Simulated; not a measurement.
# Na2Be2As, r2SCAN: a self-consistent calculation at fixed positions

Program: an electronic-structure code (development build), plane waves with its own PAW datasets. The cell is a crystal's, with a point defect. It was generated, and needn't be a real material.

## Input

Lengths are in Å, energies in eV and positions fractional. Keys for the starting density, mixing and convergence are left out.

```yaml
crystal:
  lattice:
    - [3.79063, 0.07029, -0.045949]
    - [-1.834441, 3.204186, 0.016907]
    - [-0.10763, -0.016411, 8.979512]
  atoms:
    - { symbol: Na, position: [0.018972, 0.978304, 0.017133] }
    - { symbol: Na, position: [0.955576, 0.971107, 0.483903] }
    - { symbol: Be, position: [0.331713, 0.702509, 0.747304] }
    - { symbol: Be, position: [0.700512, 0.316821, 0.243909] }
    - { symbol: As, position: [0.673761, 0.360459, 0.746736] }
kpoints:
  mp_grid: { grid: [5, 6, 2], shift: [0.0, 0.0, 0.0] }
magnetization:
  spin_polarized: false
scf:
  occupations: { method: fermi_dirac, width: 0.035 }
  lower_state_search: "off"
hamiltonian:
  pseudopotentials: { kind: paw }
  xc: r2scan
basis:
  ecutwfc: 500
```

## Result

- Free energy: -8027.3838 eV per cell, -1605.4768 eV per atom (its zero depends on the PAW datasets)
- Energy extrapolated to zero smearing: -8027.3800 eV per cell
- Valence electrons: 37
- k-points at the start of the run: 32
- Spin: not polarised

Electrons near each atom are the smooth valence density's integral over a sphere (radii in Å: Na 1.40, Be 1.31, As 1.40). The spheres may overlap, only waves up to 11 Å⁻¹ are summed, and the values aren't ionic charges.

| Atom | Electrons |
|---|---|
| Na 1 | 8.24 |
| Na 2 | 8.24 |
| Be 3 | 2.12 |
| Be 4 | 1.18 |
| As 5 | 14.35 |

Long-wave Fourier components of the smooth valence density, as its integral over the cell times exp(-iG·r), in electrons:

| h k l | d, Å | Re | Im |
|---|---|---|---|
| 0 0 1 | 8.977 | -0.26 | 12.5 |
| 0 0 2 | 4.489 | 0.05 | -0.74 |
| 1 0 0 | 3.324 | 8.01 | 10.6 |
| 0 1 0 | 3.238 | 6.30 | -5.91 |
| 1 -1 0 | 3.218 | 8.52 | -10.7 |
| 1 0 -1 | 3.140 | 8.54 | 3.54 |
| 1 0 1 | 3.094 | -7.88 | -9.11 |
| 0 1 -1 | 3.049 | -7.00 | 7.73 |
| 1 -1 -1 | 3.047 | -8.78 | 3.24 |
| 0 1 1 | 3.043 | 7.34 | -8.05 |
| 1 -1 1 | 3.011 | 8.49 | -7.51 |
| 0 0 3 | 2.993 | 0.56 | -14.2 |
| 1 0 -2 | 2.701 | 16.9 | -7.24 |
| 1 0 2 | 2.643 | 16.4 | -6.95 |

This state isn't known to be the ground state.
